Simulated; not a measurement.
# MgSb2, a composed functional with spin-orbit coupling: a self-consistent calculation at fixed positions

Program: an electronic-structure code (development build), plane waves with its own PAW datasets. The cell is a known structure type with other elements put in, at an estimated volume. It was generated, and needn't be a real material.

## Input

Lengths are in Å, energies in eV and positions fractional. Keys for the starting density, mixing and convergence are left out.

```yaml
crystal:
  lattice:
    - [3.672299, 0.0, 0.0]
    - [-1.836149, 3.180304, 0.0]
    - [0.0, 0.0, 6.066715]
  atoms:
    - { symbol: Mg, position: [0.0, 0.0, 0.0] }
    - { symbol: Sb, position: [0.3333, 0.6667, 0.75763] }
    - { symbol: Sb, position: [0.6667, 0.3333, 0.24237] }
kpoints:
  mp_grid: { grid: [3, 3, 2], shift: [0, 0, 0] }
magnetization:
  noncollinear: true
  spin_orbit: true
scf:
  occupations: { method: cold, width: 0.2334 }
hamiltonian:
  pseudopotentials: { kind: paw_fr }
  xc:
    exchange: pbe
    correlation: pbe
    exx: [{ coeff: 0.303, omega: 1.075 }, { coeff: 0.125 }]
basis:
  ecutwfc: 420
```

## Result

The hybrid ran on the mesh above. Its free energy and density were then corrected to a 6×6×3 mesh, by adding the change that a PBE run showed between the two meshes.

- Free energy: -14893.4164 eV per cell, -4964.4721 eV per atom (its zero depends on the PAW datasets)
- Valence electrons: 40
- k-points at the start of the run: 8
- Spin: spinor wavefunctions, with every site's spin moment under 0.01 μB

Electrons near each atom are the smooth valence density's integral over a sphere (radii in Å: Mg 1.40, Sb 1.40). The spheres may overlap, only waves up to 11 Å⁻¹ are summed, and the values aren't ionic charges.

| Atom | Electrons |
|---|---|
| Mg 1 | 9.68 |
| Sb 2 | 13.14 |
| Sb 3 | 13.14 |

Long-wave Fourier components of the smooth valence density, as its integral over the cell times exp(-iG·r), in electrons:

| h k l | d, Å | Re | Im |
|---|---|---|---|
| 0 0 1 | 6.067 | 10.2 | 0.00 |
| 1 0 0 | 3.180 | -1.97 | 0.00 |
| 0 1 0 | 3.180 | -1.97 | 0.00 |
| 1 -1 0 | 3.180 | -1.98 | 0.00 |
| 0 0 2 | 3.033 | -10.6 | 0.00 |
| 0 1 1 | 2.817 | -8.01 | 0.00 |
| 0 1 -1 | 2.817 | 20.9 | 0.00 |
| 1 0 1 | 2.817 | 20.9 | 0.00 |
| 1 0 -1 | 2.817 | -8.01 | 0.00 |
| 1 -1 1 | 2.817 | -8.01 | 0.00 |
| 1 -1 -1 | 2.817 | 20.9 | 0.00 |
| 0 1 2 | 2.195 | 11.4 | 0.00 |
| 0 1 -2 | 2.195 | 13.7 | 0.00 |
| 1 0 2 | 2.195 | 13.7 | 0.00 |

This state isn't known to be the ground state.
